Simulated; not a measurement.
# Mn2F4, PBE +U: a self-consistent calculation at fixed positions

Program: an electronic-structure code (development build), plane waves with its own PAW datasets. The cell is a known structure type with other elements put in, at an estimated volume. It was generated, and needn't be a real material.

## Input

Lengths are in Å, energies in eV and positions fractional. Keys for the starting density, mixing and convergence are left out.

```yaml
crystal:
  lattice:
    - [4.95679496, 0.0, 0.0]
    - [0.0, 4.95679496, 0.0]
    - [0.0, 0.0, 3.25835748]
  atoms:
    - { symbol: Mn, position: [0.0, 0.0, 0.0], spin: 5.0 }
    - { symbol: Mn, position: [0.5, 0.5, 0.5], spin: -5.0 }
    - { symbol: F, position: [0.304, 0.304, 0.0] }
    - { symbol: F, position: [0.696, 0.696, 0.0] }
    - { symbol: F, position: [0.804, 0.196, 0.5] }
    - { symbol: F, position: [0.196, 0.804, 0.5] }
kpoints:
  mp_grid: { grid: [4, 4, 6], shift: [0.0, 0.0, 0.0] }
magnetization:
  spin_polarized: true
scf:
  occupations: { method: fermi_dirac }
hamiltonian:
  pseudopotentials: { kind: paw }
  xc: pbe
  hubbard:
    projectors: all-electron-ortho-atomic
    sites: [{ species: Mn, l: d, u_eff: 1.91 }]
basis:
  ecutwfc: 420
```

## Result

- Free energy: -11033.5766 eV per cell, -1838.9294 eV per atom (its zero depends on the PAW datasets)
- Energy extrapolated to zero smearing: -11033.5766 eV per cell
- Valence electrons: 58
- k-points at the start of the run: 28
- Spin: collinear
- Total spin moment of the cell: about 0.0 μB

Electrons near each atom are the smooth valence density's integral over a sphere (radii in Å: Mn 1.40, F 0.96). The spheres may overlap, only waves up to 11 Å⁻¹ are summed, and the values aren't ionic charges. The spin moments are the program's own, from other spheres that don't overlap.

| Atom | Electrons | Spin moment, μB |
|---|---|---|
| Mn 1 | 14.05 | 4.22 |
| Mn 2 | 14.05 | -4.22 |
| F 3 | 6.73 | -0.03 |
| F 4 | 6.73 | -0.03 |
| F 5 | 6.73 | 0.03 |
| F 6 | 6.73 | 0.03 |

Long-wave Fourier components of the smooth valence density, as its integral over the cell times exp(-iG·r), in electrons:

| h k l | d, Å | Re | Im |
|---|---|---|---|
| 1 1 0 | 3.505 | 24.8 | 0.00 |
| 1 -1 0 | 3.505 | 24.8 | 0.00 |
| 0 1 1 | 2.723 | 12.5 | 0.00 |
| 0 1 -1 | 2.723 | 12.5 | 0.00 |
| 1 0 1 | 2.723 | 12.5 | 0.00 |
| 1 0 -1 | 2.723 | 12.5 | 0.00 |
| 0 2 0 | 2.478 | 3.21 | 0.00 |
| 2 0 0 | 2.478 | 3.21 | 0.00 |
| 1 1 1 | 2.386 | -16.8 | 0.00 |
| 1 1 -1 | 2.386 | -16.8 | 0.00 |
| 1 -1 1 | 2.386 | 16.8 | 0.00 |
| 1 -1 -1 | 2.386 | 16.8 | 0.00 |
| 1 2 0 | 2.217 | 10.5 | 0.00 |
| 1 -2 0 | 2.217 | -10.5 | 0.00 |

This state isn't known to be the ground state.
